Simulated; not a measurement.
# Al2O2I2, PBEsol: a self-consistent calculation at fixed positions

Program: an electronic-structure code (development build), plane waves with its own PAW datasets. The cell is a known structure type with other elements put in, at an estimated volume. It was generated, and needn't be a real material.

## Input

Lengths are in Å, energies in eV and positions fractional. Keys for the starting density, mixing and convergence are left out.

```yaml
crystal:
  lattice:
    - [3.983947, 0.0, 0.0]
    - [0.0, 3.972942, 0.0]
    - [0.0, 0.0, 8.441126]
  atoms:
    - { symbol: Al, position: [0.0, 0.5, 0.07] }
    - { symbol: Al, position: [0.5, 0.0, 0.93] }
    - { symbol: O, position: [0.0, 0.0, 0.94] }
    - { symbol: O, position: [0.5, 0.5, 0.06] }
    - { symbol: I, position: [0.0, 0.0, 0.3] }
    - { symbol: I, position: [0.5, 0.5, 0.7] }
kpoints:
  mp_grid: { grid: [5, 5, 2], shift: [0.0, 0.0, 0.0] }
magnetization:
  spin_polarized: false
scf:
  occupations: { method: fermi_dirac, width: 0.0781 }
  lower_state_search: "off"
hamiltonian:
  pseudopotentials: { kind: paw }
  xc: pbesol
basis:
  ecutwfc: 420
```

## Result

- Free energy: -17039.1888 eV per cell, -2839.8648 eV per atom (its zero depends on the PAW datasets)
- Energy extrapolated to zero smearing: -17039.1888 eV per cell
- Valence electrons: 52
- k-points at the start of the run: 18
- Spin: not polarised

Electrons near each atom are the smooth valence density's integral over a sphere (radii in Å: Al 1.40, O 0.95, I 1.40). The spheres may overlap, only waves up to 11 Å⁻¹ are summed, and the values aren't ionic charges.

| Atom | Electrons |
|---|---|
| Al 1 | 2.20 |
| Al 2 | 2.20 |
| O 3 | 5.65 |
| O 4 | 5.65 |
| I 5 | 15.13 |
| I 6 | 15.13 |

Long-wave Fourier components of the smooth valence density, as its integral over the cell times exp(-iG·r), in electrons:

| h k l | d, Å | Re | Im |
|---|---|---|---|
| 0 0 1 | 8.441 | 5.22 | 0.00 |
| 0 0 2 | 4.221 | -11.9 | 0.00 |
| 1 0 1 | 3.603 | 0.00 | -19.1 |
| 1 0 -1 | 3.603 | 0.00 | 19.1 |
| 0 1 1 | 3.595 | 0.00 | -17.8 |
| 0 1 -1 | 3.595 | 0.00 | 17.8 |
| 1 0 2 | 2.897 | 0.00 | 16.8 |
| 1 0 -2 | 2.897 | 0.00 | -16.8 |
| 0 1 2 | 2.893 | 0.00 | 18.0 |
| 0 1 -2 | 2.893 | 0.00 | -18.0 |
| 0 0 3 | 2.814 | 19.0 | 0.00 |
| 1 1 0 | 2.813 | 27.3 | 0.00 |
| 1 -1 0 | 2.813 | 27.3 | 0.00 |
| 1 1 1 | 2.669 | 1.86 | 0.00 |

This state isn't known to be the ground state.
